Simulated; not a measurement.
# As6Ti8, a composed functional: a self-consistent calculation at fixed positions

Program: an electronic-structure code (development build), plane waves with its own PAW datasets. The cell is a known structure type with other elements put in, at an estimated volume. It was generated, and needn't be a real material.

## Input

Lengths are in Å, energies in eV and positions fractional. Keys for the starting density, mixing and convergence are left out.

```yaml
crystal:
  lattice:
    - [0.0, 3.44003378, 0.0]
    - [6.95808816, -1.72001639, 0.0]
    - [1.70877202, 0.0, -9.2008627]
  atoms:
    - { symbol: As, position: [0.06945, 0.1389, 0.73377] }
    - { symbol: As, position: [0.93055, 0.8611, 0.26623] }
    - { symbol: Ti, position: [0.0, 0.0, 0.0] }
    - { symbol: As, position: [0.82122, 0.64244, 0.65173] }
    - { symbol: As, position: [0.17878, 0.35756, 0.34827] }
    - { symbol: Ti, position: [0.0, 0.0, 0.5] }
    - { symbol: Ti, position: [0.4382, 0.8764, 0.72691] }
    - { symbol: Ti, position: [0.5618, 0.1236, 0.27309] }
    - { symbol: Ti, position: [0.22512, 0.45024, 0.82253] }
    - { symbol: Ti, position: [0.77488, 0.54976, 0.17747] }
    - { symbol: As, position: [0.35916, 0.71832, 0.98957] }
    - { symbol: As, position: [0.64084, 0.28168, 0.01043] }
    - { symbol: Ti, position: [0.65796, 0.31592, 0.5556] }
    - { symbol: Ti, position: [0.34204, 0.68408, 0.4444] }
kpoints:
  mp_grid: { grid: [5, 3, 2], shift: [0.5, 0.0, 0.5] }
magnetization:
  spin_polarized: false
scf:
  occupations: { method: fermi_dirac, width: 0.0209 }
  lower_state_search: "off"
hamiltonian:
  pseudopotentials: { kind: paw }
  xc:
    exchange: { pbe: { weight: 1.0, kappa: 0.895, mu: 0.1478 } }
    correlation: { pbe: { weight: 1.0, beta: 0.0485 } }
basis:
  ecutwfc: 420
```

## Result

- Free energy: -48819.3065 eV per cell, -3487.0933 eV per atom (its zero depends on the PAW datasets)
- Energy extrapolated to zero smearing: -48819.2960 eV per cell
- Valence electrons: 186
- k-points at the start of the run: 15
- Spin: not polarised

Electrons near each atom are the smooth valence density's integral over a sphere (radii in Å: As 1.40, Ti 1.40). The spheres may overlap, only waves up to 11 Å⁻¹ are summed, and the values aren't ionic charges.

| Atom | Electrons |
|---|---|
| As 1 | 14.63 |
| As 2 | 14.63 |
| Ti 3 | 11.08 |
| As 4 | 14.60 |
| As 5 | 14.60 |
| Ti 6 | 11.31 |
| Ti 7 | 11.27 |
| Ti 8 | 11.27 |
| Ti 9 | 11.14 |
| Ti 10 | 11.14 |
| As 11 | 14.38 |
| As 12 | 14.38 |
| Ti 13 | 11.14 |
| Ti 14 | 11.14 |

Long-wave Fourier components of the smooth valence density, as its integral over the cell times exp(-iG·r), in electrons:

| h k l | d, Å | Re | Im |
|---|---|---|---|
| 0 0 1 | 9.201 | -5.51 | 0.00 |
| 0 1 0 | 6.841 | 2.85 | 0.00 |
| 0 1 1 | 6.044 | -0.92 | 0.00 |
| 0 1 -1 | 5.065 | 0.09 | 0.00 |
| 0 0 2 | 4.600 | -4.14 | 0.00 |
| 0 1 2 | 4.188 | 4.16 | 0.00 |
| 0 1 -2 | 3.531 | -11.6 | 0.00 |
| 0 2 0 | 3.421 | -10.2 | 0.00 |
| 0 2 1 | 3.416 | 9.65 | 0.00 |
| 1 0 0 | 3.336 | 10.1 | 0.00 |
| 1 -1 0 | 3.336 | 10.1 | 0.00 |
| 1 0 1 | 3.182 | 0.04 | 0.00 |
| 1 -1 -1 | 3.182 | 0.04 | 0.00 |
| 1 0 -1 | 3.093 | -18.5 | 0.00 |

This state isn't known to be the ground state.
